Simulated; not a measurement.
# MgAlF5Cl, PBE: a self-consistent calculation at fixed positions

Program: an electronic-structure code (development build), plane waves with its own PAW datasets. The cell is a crystal's, with a point defect. It was generated, and needn't be a real material.

## Input

Lengths are in Å, energies in eV and positions fractional. Keys for the starting density, mixing and convergence are left out.

```yaml
crystal:
  lattice:
    - [0.010321, 0.007263, 3.771049]
    - [3.901633, -3.31158, 1.889834]
    - [3.842088, 3.253151, -1.868662]
  atoms:
    - { symbol: Mg, position: [0.019565, 0.994383, 0.004091] }
    - { symbol: Al, position: [0.983805, 0.511772, 0.483665] }
    - { symbol: F, position: [0.010505, 0.740421, 0.729205] }
    - { symbol: F, position: [0.997509, 0.247169, 0.267061] }
    - { symbol: F, position: [0.513928, 0.502237, 0.517431] }
    - { symbol: F, position: [0.685736, 0.789902, 0.193251] }
    - { symbol: F, position: [0.305974, 0.211725, 0.796928] }
    - { symbol: Cl, position: [0.138292, 0.472217, 0.050316] }
kpoints:
  mp_grid: { grid: [6, 4, 4], shift: [0.5, 0.0, 0.0] }
magnetization:
  spin_polarized: false
scf:
  occupations: { method: cold, width: 0.0175 }
  lower_state_search: "off"
hamiltonian:
  pseudopotentials: { kind: paw }
  xc: pbe
basis:
  ecutwfc: 420
```

## Result

- Free energy: -7585.9425 eV per cell, -948.2428 eV per atom (its zero depends on the PAW datasets)
- Energy extrapolated to zero smearing: -7585.9424 eV per cell
- Valence electrons: 55
- k-points at the start of the run: 48
- Spin: not polarised

Electrons near each atom are the smooth valence density's integral over a sphere (radii in Å: Mg 1.40, Al 1.40, F 0.96, Cl 1.28). The spheres may overlap, only waves up to 11 Å⁻¹ are summed, and the values aren't ionic charges.

| Atom | Electrons |
|---|---|
| Mg 1 | 8.99 |
| Al 2 | 3.52 |
| F 3 | 6.78 |
| F 4 | 6.78 |
| F 5 | 6.79 |
| F 6 | 6.76 |
| F 7 | 6.75 |
| Cl 8 | 6.46 |

Long-wave Fourier components of the smooth valence density, as its integral over the cell times exp(-iG·r), in electrons:

| h k l | d, Å | Re | Im |
|---|---|---|---|
| 0 1 0 | 5.048 | -2.08 | -0.46 |
| 0 0 1 | 4.973 | 8.31 | -1.25 |
| 0 1 1 | 3.872 | 10.0 | -0.25 |
| 1 1 0 | 3.398 | -1.89 | 1.10 |
| 1 0 -1 | 3.383 | 2.57 | -2.60 |
| 0 1 -1 | 3.286 | 11.6 | -0.32 |
| 1 0 0 | 3.276 | 11.6 | -3.68 |
| 1 1 -1 | 3.265 | 7.35 | 0.98 |
| 0 2 0 | 2.524 | -4.51 | 0.46 |
| 1 2 0 | 2.511 | -7.01 | -1.60 |
| 1 -1 -1 | 2.504 | -12.8 | 1.34 |
| 1 1 1 | 2.498 | -13.5 | 1.95 |
| 0 0 2 | 2.487 | -3.77 | -3.71 |
| 1 0 -2 | 2.481 | -7.54 | -1.16 |

This state isn't known to be the ground state.
